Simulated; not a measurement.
# Sr2F2Zn2P2, r2SCAN: a self-consistent calculation at fixed positions

Program: an electronic-structure code (development build), plane waves with its own PAW datasets. The cell is strained, with displaced atoms. It was generated, and needn't be a real material.

## Input

Lengths are in Å, energies in eV and positions fractional. Keys for the starting density, mixing and convergence are left out.

```yaml
crystal:
  lattice:
    - [4.09412, 0.00285, 0.005687]
    - [0.00285, 4.09082, 0.001071]
    - [0.012711, 0.002394, 9.123426]
  atoms:
    - { symbol: Sr, position: [0.26568, 0.178742, 0.352338] }
    - { symbol: Sr, position: [0.698779, 0.765246, 0.690462] }
    - { symbol: F, position: [0.286654, 0.722273, 0.479178] }
    - { symbol: F, position: [0.7496, 0.230489, 0.506113] }
    - { symbol: Zn, position: [0.183507, 0.787629, 0.981855] }
    - { symbol: Zn, position: [0.765658, 0.263443, 0.016887] }
    - { symbol: P, position: [0.744096, 0.74666, 0.156054] }
    - { symbol: P, position: [0.207646, 0.23353, 0.83526] }
kpoints:
  mp_grid: { grid: [5, 5, 2], shift: [0.0, 0.0, 0.5] }
magnetization:
  spin_polarized: false
scf:
  occupations: { method: fermi_dirac }
  lower_state_search: "off"
hamiltonian:
  pseudopotentials: { kind: paw }
  xc: r2scan
basis:
  ecutwfc: 500
```

## Result

- Free energy: -16909.6071 eV per cell, -2113.7009 eV per atom (its zero depends on the PAW datasets)
- Energy extrapolated to zero smearing: -16909.6065 eV per cell
- Valence electrons: 68
- k-points at the start of the run: 25
- Spin: not polarised

Electrons near each atom are the smooth valence density's integral over a sphere (radii in Å: Sr 1.40, F 0.96, Zn 1.40, P 1.39). The spheres may overlap, only waves up to 11 Å⁻¹ are summed, and the values aren't ionic charges.

| Atom | Electrons |
|---|---|
| Sr 1 | 8.08 |
| Sr 2 | 7.99 |
| F 3 | 6.76 |
| F 4 | 6.73 |
| Zn 5 | 11.46 |
| Zn 6 | 11.40 |
| P 7 | 4.58 |
| P 8 | 4.65 |

Long-wave Fourier components of the smooth valence density, as its integral over the cell times exp(-iG·r), in electrons:

| h k l | d, Å | Re | Im |
|---|---|---|---|
| 0 0 1 | 9.123 | 5.25 | 0.74 |
| 0 0 2 | 4.562 | 22.5 | 3.10 |
| 1 0 0 | 4.094 | 1.54 | 0.75 |
| 0 1 0 | 4.091 | 4.70 | 0.28 |
| 1 0 1 | 3.739 | 3.15 | 2.17 |
| 0 1 1 | 3.733 | -5.74 | 0.35 |
| 0 1 -1 | 3.732 | 5.99 | 1.73 |
| 1 0 -1 | 3.731 | 11.7 | 2.21 |
| 1 0 2 | 3.051 | 20.3 | 0.60 |
| 0 1 2 | 3.046 | 5.14 | -0.31 |
| 0 1 -2 | 3.045 | -5.18 | -4.66 |
| 1 0 -2 | 3.043 | -12.3 | -2.08 |
| 0 0 3 | 3.041 | 10.2 | -5.37 |
| 1 1 0 | 2.896 | 15.4 | -2.90 |

This state isn't known to be the ground state.
